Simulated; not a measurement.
# InCs2Cl6Nd, PBE +U: a self-consistent calculation at fixed positions

Program: an electronic-structure code (development build), plane waves with its own PAW datasets. The cell is a known structure type with other elements put in, at an estimated volume. It was generated, and needn't be a real material.

## Input

Lengths are in Å, energies in eV and positions fractional. Keys for the starting density, mixing and convergence are left out.

```yaml
crystal:
  lattice:
    - [0.0, 5.31078897, 5.31078897]
    - [5.31078897, 0.0, 5.31078897]
    - [5.31078897, 5.31078897, 0.0]
  atoms:
    - { symbol: In, position: [0.5, 0.5, 0.5] }
    - { symbol: Cs, position: [0.25, 0.25, 0.25] }
    - { symbol: Cs, position: [0.75, 0.75, 0.75] }
    - { symbol: Cl, position: [0.73859, 0.26141, 0.26141] }
    - { symbol: Cl, position: [0.26141, 0.73859, 0.26141] }
    - { symbol: Cl, position: [0.26141, 0.73859, 0.73859] }
    - { symbol: Cl, position: [0.73859, 0.26141, 0.73859] }
    - { symbol: Cl, position: [0.26141, 0.26141, 0.73859] }
    - { symbol: Cl, position: [0.73859, 0.73859, 0.26141] }
    - { symbol: Nd, position: [0.0, 0.0, 0.0], spin: 0.9 }
kpoints:
  mp_grid: { grid: [3, 3, 3], shift: [0.0, 0.0, 0.0] }
magnetization:
  spin_polarized: true
scf:
  occupations: { method: fermi_dirac }
hamiltonian:
  pseudopotentials: { kind: paw }
  xc: pbe
  hubbard:
    projectors: all-electron-ortho-atomic
    sites:
      - { species: Nd, l: f, u_eff: 2.45 }
      - { species: Cl, l: p, u_eff: 0.0 }
    v: [{ species: [Nd, Cl], l: [f, p], v: 1.5, r_cut: 3.332 }]
basis:
  ecutwfc: 420
```

## Result

- Free energy: -30763.6620 eV per cell, -3076.3662 eV per atom (its zero depends on the PAW datasets)
- Energy extrapolated to zero smearing: -30763.6018 eV per cell
- Valence electrons: 87
- k-points at the start of the run: 14 (the crystal's symmetry wasn't imposed)
- Spin: collinear
- Total spin moment of the cell: about 3.7 μB

Electrons near each atom are the smooth valence density's integral over a sphere (radii in Å: In 1.40, Cs 1.40, Cl 1.28, Nd 1.40). The spheres may overlap, only waves up to 11 Å⁻¹ are summed, and the values aren't ionic charges. The spin moments are the program's own, from other spheres that don't overlap.

| Atom | Electrons | Spin moment, μB |
|---|---|---|
| In 1 | 11.64 | 0.02 |
| Cs 2 | 6.68 | 0.00 |
| Cs 3 | 6.68 | 0.00 |
| Cl 4 | 6.28 | 0.00 |
| Cl 5 | 6.28 | 0.00 |
| Cl 6 | 6.28 | 0.00 |
| Cl 7 | 6.28 | 0.00 |
| Cl 8 | 6.28 | 0.00 |
| Cl 9 | 6.28 | 0.00 |
| Nd 10 | 11.66 | 3.50 |

Long-wave Fourier components of the smooth valence density, as its integral over the cell times exp(-iG·r), in electrons:

| h k l | d, Å | Re | Im |
|---|---|---|---|
| 0 1 0 | 6.132 | -2.41 | 0.00 |
| 1 0 0 | 6.132 | -2.41 | 0.00 |
| 1 1 1 | 6.132 | -2.41 | 0.00 |
| 0 0 1 | 6.132 | -2.41 | 0.00 |
| 0 1 1 | 5.311 | 20.6 | 0.00 |
| 1 0 1 | 5.311 | 20.6 | 0.00 |
| 1 1 0 | 5.311 | 20.6 | 0.00 |
| 0 1 -1 | 3.755 | 16.9 | 0.00 |
| 1 0 -1 | 3.755 | 16.9 | 0.00 |
| 1 1 2 | 3.755 | 16.9 | 0.00 |
| 1 2 1 | 3.755 | 16.9 | 0.00 |
| 1 -1 0 | 3.755 | 16.9 | 0.00 |
| 2 1 1 | 3.755 | 16.9 | 0.00 |
| 0 1 2 | 3.203 | -0.20 | 0.00 |

This state isn't known to be the ground state. An open f shell has many self-consistent states, and a run often ends in a higher one.
